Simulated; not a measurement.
# Mn2V4O8, PBE: a self-consistent calculation at fixed positions

Program: an electronic-structure code (development build), plane waves with its own PAW datasets. The cell is a known structure type with other elements put in, at an estimated volume. It was generated, and needn't be a real material.

## Input

Lengths are in Å, energies in eV and positions fractional. Keys for the starting density, mixing and convergence are left out.

```yaml
crystal:
  lattice:
    - [0.0, 4.245235, 4.245235]
    - [4.245235, 0.0, 4.245235]
    - [4.245235, 4.245235, 0.0]
  atoms:
    - { symbol: Mn, position: [0.0, 0.0, 0.0] }
    - { symbol: Mn, position: [0.25, 0.25, 0.25] }
    - { symbol: V, position: [0.625, 0.625, 0.625] }
    - { symbol: V, position: [0.125, 0.625, 0.625] }
    - { symbol: V, position: [0.625, 0.625, 0.125] }
    - { symbol: V, position: [0.625, 0.125, 0.625] }
    - { symbol: O, position: [0.386, 0.386, 0.386] }
    - { symbol: O, position: [0.408, 0.864, 0.864] }
    - { symbol: O, position: [0.386, 0.386, 0.842] }
    - { symbol: O, position: [0.864, 0.408, 0.864] }
    - { symbol: O, position: [0.842, 0.386, 0.386] }
    - { symbol: O, position: [0.864, 0.864, 0.864] }
    - { symbol: O, position: [0.386, 0.842, 0.386] }
    - { symbol: O, position: [0.864, 0.864, 0.408] }
kpoints:
  mp_grid: { grid: [4, 4, 4], shift: [0.0, 0.0, 0.0] }
magnetization:
  spin_polarized: false
scf:
  occupations: { method: gaussian, width: 0.0418 }
  lower_state_search: "off"
hamiltonian:
  pseudopotentials: { kind: paw }
  xc: pbe
basis:
  ecutwfc: 420
```

## Result

- Free energy: -23989.6669 eV per cell, -1713.5476 eV per atom (its zero depends on the PAW datasets)
- Energy extrapolated to zero smearing: -23989.6569 eV per cell
- Valence electrons: 130
- k-points at the start of the run: 8
- Spin: not polarised

Electrons near each atom are the smooth valence density's integral over a sphere (radii in Å: Mn 1.40, V 1.40, O 0.95). The spheres may overlap, only waves up to 11 Å⁻¹ are summed, and the values aren't ionic charges.

| Atom | Electrons |
|---|---|
| Mn 1 | 14.66 |
| Mn 2 | 14.66 |
| V 3 | 12.76 |
| V 4 | 12.76 |
| V 5 | 12.76 |
| V 6 | 12.76 |
| O 7 | 5.72 |
| O 8 | 5.72 |
| O 9 | 5.72 |
| O 10 | 5.72 |
| O 11 | 5.72 |
| O 12 | 5.72 |
| O 13 | 5.72 |
| O 14 | 5.72 |

Long-wave Fourier components of the smooth valence density, as its integral over the cell times exp(-iG·r), in electrons:

| h k l | d, Å | Re | Im |
|---|---|---|---|
| 0 0 1 | 4.902 | -5.45 | 5.45 |
| 0 1 0 | 4.902 | -5.45 | 5.45 |
| 1 0 0 | 4.902 | -5.45 | 5.45 |
| 1 1 1 | 4.902 | -5.45 | -5.45 |
| 0 1 -1 | 3.002 | 21.4 | 0.00 |
| 1 0 -1 | 3.002 | 21.4 | 0.00 |
| 1 1 2 | 3.002 | 21.4 | 0.00 |
| 1 2 1 | 3.002 | 21.4 | 0.00 |
| 1 -1 0 | 3.002 | 21.4 | 0.00 |
| 2 1 1 | 3.002 | 21.4 | 0.00 |
| 0 1 2 | 2.560 | 19.0 | 19.0 |
| 0 2 1 | 2.560 | 19.0 | 19.0 |
| 1 0 2 | 2.560 | 19.0 | 19.0 |
| 1 1 -1 | 2.560 | 19.0 | -19.0 |

This state isn't known to be the ground state.
